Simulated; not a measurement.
# O3PbTi, PBE +U with spin-orbit coupling: a self-consistent calculation at fixed positions

Program: an electronic-structure code (development build), plane waves with its own PAW datasets. The cell is strained, with displaced atoms. It was generated, and needn't be a real material.

## Input

Lengths are in Å, energies in eV and positions fractional. Keys for the starting density, mixing and convergence are left out.

```yaml
crystal:
  lattice:
    - [4.03086584, -0.03290107, 0.01106154]
    - [-0.03290107, 3.83563286, 0.09022629]
    - [0.01171578, 0.09556281, 4.29676499]
  atoms:
    - { symbol: O, position: [0.48260763, 0.02013755, 0.5892524] }
    - { symbol: O, position: [0.00060596, 0.49259389, 0.59499348] }
    - { symbol: O, position: [0.49807034, 0.51304262, 0.15274275] }
    - { symbol: Pb, position: [0.98716986, 0.01290144, 0.00363601] }
    - { symbol: Ti, position: [0.50868997, 0.48509194, 0.5125137], spin: 1, spin_axis: [0.00273, 0.02224, 0.99975] }
kpoints:
  mp_grid: { grid: [5, 5, 4], shift: [0.0, 0.0, 0.0] }
magnetization:
  noncollinear: true
  spin_orbit: true
scf:
  occupations: { method: fermi_dirac }
hamiltonian:
  pseudopotentials: { kind: paw_fr }
  xc: pbe
  hubbard:
    projectors: all-electron-ortho-atomic
    sites: [{ species: Ti, l: d, u_eff: 4.84 }]
basis:
  ecutwfc: 420
```

## Result

- Free energy: -16145.5052 eV per cell, -3229.1010 eV per atom (its zero depends on the PAW datasets)
- Energy extrapolated to zero smearing: -16145.5052 eV per cell
- Valence electrons: 44
- k-points at the start of the run: 100
- Spin: spinor wavefunctions, with every site's spin moment under 0.01 μB

Electrons near each atom are the smooth valence density's integral over a sphere (radii in Å: O 0.95, Pb 1.40, Ti 1.40). The spheres may overlap, only waves up to 11 Å⁻¹ are summed, and the values aren't ionic charges.

| Atom | Electrons |
|---|---|
| O 1 | 5.75 |
| O 2 | 5.67 |
| O 3 | 5.93 |
| Pb 4 | 11.79 |
| Ti 5 | 12.94 |

Eigenvalues of the Hubbard occupation matrices (spin and orbital together):

- Ti 5 3d: 0.13 0.13 0.20 0.20 0.21 0.21 0.26 0.26 0.34 0.34

Long-wave Fourier components of the smooth valence density, as the integral over the cell of the density times exp(-iG·r), in electrons:

| h k l | d, Å | Re | Im |
|---|---|---|---|
| 0 0 1 | 4.293 | -4.95 | 1.93 |
| 1 0 0 | 4.030 | -4.29 | 0.58 |
| 0 1 0 | 3.832 | -4.31 | -2.00 |
| 1 0 1 | 2.947 | 12.0 | 3.69 |
| 1 0 -1 | 2.930 | 11.6 | -2.48 |
| 0 1 1 | 2.926 | 12.4 | 3.73 |
| 1 -1 0 | 2.801 | 9.31 | -0.31 |
| 0 1 -1 | 2.796 | 10.3 | -1.77 |
| 1 1 0 | 2.754 | 9.20 | -0.12 |
| 1 -1 -1 | 2.378 | 7.37 | 9.43 |
| 1 1 1 | 2.358 | 7.95 | -7.16 |
| 1 -1 1 | 2.315 | 8.57 | -4.17 |
| 1 1 -1 | 2.280 | 7.95 | 6.31 |
| 0 0 2 | 2.147 | 11.4 | -10.4 |

This state isn't known to be the ground state.
